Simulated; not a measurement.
# H4S2, PBE: a self-consistent calculation at fixed positions

Program: an electronic-structure code (development build), plane waves with its own PAW datasets. The cell is strained, with displaced atoms. It was generated, and needn't be a real material.

## Input

Lengths are in Å, energies in eV and positions fractional. Keys for the starting density, mixing and convergence are left out.

```yaml
crystal:
  lattice:
    - [-2.907173, 0.020675, 2.884085]
    - [2.898863, -0.042429, 2.875774]
    - [-0.063104, 5.763459, -0.021755]
  atoms:
    - { symbol: H, position: [0.033785, 0.448482, 0.254086] }
    - { symbol: H, position: [0.483115, 0.987628, 0.765563] }
    - { symbol: H, position: [0.954348, 0.506828, 0.790529] }
    - { symbol: H, position: [0.509954, 0.955724, 0.316237] }
    - { symbol: S, position: [0.978792, 0.031029, 0.013255] }
    - { symbol: S, position: [0.53175, 0.477881, 0.484201] }
kpoints:
  mp_grid: { grid: [5, 5, 3], shift: [0.0, 0.5, 0.5] }
magnetization:
  spin_polarized: false
scf:
  occupations: { method: fermi_dirac }
  lower_state_search: "off"
hamiltonian:
  pseudopotentials: { kind: paw }
  xc: pbe
basis:
  ecutwfc: 420
```

## Result

- Free energy: -1859.3034 eV per cell, -309.8839 eV per atom (its zero depends on the PAW datasets)
- Energy extrapolated to zero smearing: -1859.2925 eV per cell
- Valence electrons: 16
- k-points at the start of the run: 38
- Spin: not polarised

Electrons near each atom are the smooth valence density's integral over a sphere (radii in Å: H 0.66, S 1.32). The spheres may overlap, only waves up to 11 Å⁻¹ are summed, and the values aren't ionic charges.

| Atom | Electrons |
|---|---|
| H 1 | 0.39 |
| H 2 | 0.38 |
| H 3 | 0.38 |
| H 4 | 0.40 |
| S 5 | 4.81 |
| S 6 | 4.83 |

Long-wave Fourier components of the smooth valence density, as the integral over the cell of the density times exp(-iG·r), in electrons:

| h k l | d, Å | Re | Im |
|---|---|---|---|
| 0 0 1 | 5.762 | -0.05 | -0.81 |
| 1 0 0 | 4.095 | 0.00 | 1.27 |
| 0 1 0 | 4.082 | -0.05 | -1.22 |
| 0 1 -1 | 3.364 | 5.78 | -0.36 |
| 1 0 1 | 3.354 | 6.03 | -0.20 |
| 1 0 -1 | 3.322 | 6.10 | -0.15 |
| 0 1 1 | 3.299 | 5.24 | -0.13 |
| 1 -1 0 | 2.902 | 2.58 | 0.27 |
| 0 0 2 | 2.881 | 2.82 | 0.89 |
| 1 1 0 | 2.880 | 2.69 | -0.74 |
| 1 -1 1 | 2.615 | 0.53 | 0.73 |
| 1 1 -1 | 2.584 | 0.01 | 0.32 |
| 1 -1 -1 | 2.570 | -0.48 | 1.47 |
| 1 1 1 | 2.568 | 0.06 | -0.31 |

This state isn't known to be the ground state.
